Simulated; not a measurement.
# Mn4Tl4Tm4, r2SCAN: a self-consistent calculation at fixed positions

Program: an electronic-structure code (development build), plane waves with its own PAW datasets. The cell is a known structure type with other elements put in, at an estimated volume. It was generated, and needn't be a real material.

## Input

Lengths are in Å, energies in eV and positions fractional. Keys for the starting density, mixing and convergence are left out.

```yaml
crystal:
  lattice:
    - [7.497606, 0.0, 0.0]
    - [0.0, 4.376535, 0.0]
    - [0.0, 0.0, 8.70279]
  atoms:
    - { symbol: Mn, position: [0.156, 0.25, 0.065] }
    - { symbol: Mn, position: [0.344, 0.75, 0.565] }
    - { symbol: Mn, position: [0.656, 0.25, 0.435] }
    - { symbol: Mn, position: [0.844, 0.75, 0.935] }
    - { symbol: Tl, position: [0.271, 0.25, 0.365] }
    - { symbol: Tl, position: [0.229, 0.75, 0.865] }
    - { symbol: Tl, position: [0.771, 0.25, 0.135] }
    - { symbol: Tl, position: [0.729, 0.75, 0.635] }
    - { symbol: Tm, position: [0.021, 0.25, 0.675] }
    - { symbol: Tm, position: [0.479, 0.75, 0.175] }
    - { symbol: Tm, position: [0.521, 0.25, 0.825] }
    - { symbol: Tm, position: [0.979, 0.75, 0.325] }
kpoints:
  mp_grid: { grid: [3, 4, 2], shift: [0.5, 0.0, 0.5] }
magnetization:
  spin_polarized: false
scf:
  occupations: { method: fermi_dirac, width: 0.0131 }
  lower_state_search: standard
hamiltonian:
  pseudopotentials: { kind: paw }
  xc: r2scan
basis:
  ecutwfc: 500
```

## Result

- Free energy: -113128.8080 eV per cell, -9427.4007 eV per atom (its zero depends on the PAW datasets)
- Energy extrapolated to zero smearing: -113128.7817 eV per cell
- Valence electrons: 204
- k-points at the start of the run: 12 (the crystal's symmetry wasn't imposed)
- Spin: not polarised

Electrons near each atom are the smooth valence density's integral over a sphere (radii in Å: Mn 1.40, Tl 1.40, Tm 1.40). The spheres may overlap, only waves up to 11 Å⁻¹ are summed, and the values aren't ionic charges.

| Atom | Electrons |
|---|---|
| Mn 1 | 14.06 |
| Mn 2 | 14.06 |
| Mn 3 | 14.06 |
| Mn 4 | 14.06 |
| Tl 5 | 11.53 |
| Tl 6 | 11.53 |
| Tl 7 | 11.53 |
| Tl 8 | 11.53 |
| Tm 9 | 20.79 |
| Tm 10 | 20.79 |
| Tm 11 | 20.79 |
| Tm 12 | 20.79 |

Long-wave Fourier components of the smooth valence density, as its integral over the cell times exp(-iG·r), in electrons:

| h k l | d, Å | Re | Im |
|---|---|---|---|
| 1 0 1 | 5.680 | -5.23 | 0.00 |
| 1 0 -1 | 5.680 | -5.23 | 0.00 |
| 0 0 2 | 4.351 | -14.6 | 0.00 |
| 0 1 1 | 3.910 | 18.5 | 0.00 |
| 0 1 -1 | 3.910 | -18.5 | 0.00 |
| 1 0 2 | 3.764 | -2.30 | 0.00 |
| 1 0 -2 | 3.764 | 2.30 | 0.00 |
| 2 0 0 | 3.749 | 17.1 | 0.00 |
| 1 1 1 | 3.467 | -9.47 | 0.00 |
| 1 1 -1 | 3.467 | -9.47 | 0.00 |
| 1 -1 1 | 3.467 | 9.47 | 0.00 |
| 1 -1 -1 | 3.467 | 9.47 | 0.00 |
| 2 0 1 | 3.443 | 5.47 | 0.00 |
| 2 0 -1 | 3.443 | -5.47 | 0.00 |

This state isn't known to be the ground state.
